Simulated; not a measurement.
# Si2Ru2Sm2, HSE06: a self-consistent calculation at fixed positions

Program: an electronic-structure code (development build), plane waves with its own PAW datasets. The cell matches entry 1536476 of the Crystallography Open Database, at 0.961 times its volume per atom.

## Input

Lengths are in Å, energies in eV and positions fractional. Keys for the starting density, mixing and convergence are left out.

```yaml
crystal:
  lattice:
    - [4.12844467, 0.0, 0.0]
    - [0.0, 4.12844467, 0.0]
    - [0.0, 0.0, 6.59880016]
  atoms:
    - { symbol: Si, position: [0.25, 0.25, 0.175] }
    - { symbol: Si, position: [0.75, 0.75, 0.825] }
    - { symbol: Ru, position: [0.75, 0.25, 0.0] }
    - { symbol: Ru, position: [0.25, 0.75, 0.0] }
    - { symbol: Sm, position: [0.25, 0.25, 0.679] }
    - { symbol: Sm, position: [0.75, 0.75, 0.321] }
kpoints:
  mp_grid: { grid: [3, 3, 2], shift: [0, 0, 0] }
magnetization:
  spin_polarized: false
scf:
  occupations: { method: fermi_dirac, width: 0.0816 }
hamiltonian:
  pseudopotentials: { kind: paw }
  xc: hse06
basis:
  ecutwfc: 420
```

## Result

The hybrid ran on the mesh above. Its free energy and density were then corrected to a 4×4×3 mesh, by adding the change that a PBE run showed between the two meshes.

- Free energy: -29519.5181 eV per cell, -4919.9197 eV per atom (its zero depends on the PAW datasets)
- Valence electrons: 72
- Spin: not polarised

Electrons near each atom are the smooth valence density's integral over a sphere (radii in Å: Si 1.40, Ru 1.40, Sm 1.40). The spheres may overlap, only waves up to 11 Å⁻¹ are summed, and the values aren't ionic charges.

| Atom | Electrons |
|---|---|
| Si 1 | 4.01 |
| Si 2 | 4.01 |
| Ru 3 | 15.68 |
| Ru 4 | 15.68 |
| Sm 5 | 13.87 |
| Sm 6 | 13.87 |

Long-wave Fourier components of the smooth valence density, as its integral over the cell times exp(-iG·r), in electrons:

| h k l | d, Å | Re | Im |
|---|---|---|---|
| 0 0 1 | 6.599 | 19.8 | 0.00 |
| 0 1 1 | 3.500 | 15.2 | 0.01 |
| 0 1 -1 | 3.500 | -15.2 | -0.01 |
| 1 0 1 | 3.500 | 15.2 | 0.00 |
| 1 0 -1 | 3.500 | -15.2 | 0.00 |
| 0 0 2 | 3.299 | 7.22 | 0.00 |
| 1 1 0 | 2.919 | -0.16 | -0.02 |
| 1 -1 0 | 2.919 | 0.16 | -0.02 |
| 1 1 1 | 2.670 | 23.3 | 0.01 |
| 1 1 -1 | 2.670 | 23.3 | 0.01 |
| 1 -1 1 | 2.670 | -23.3 | 0.01 |
| 1 -1 -1 | 2.670 | -23.3 | 0.01 |
| 0 1 2 | 2.577 | -12.6 | -0.03 |
| 0 1 -2 | 2.577 | 12.6 | 0.03 |

This state isn't known to be the ground state.
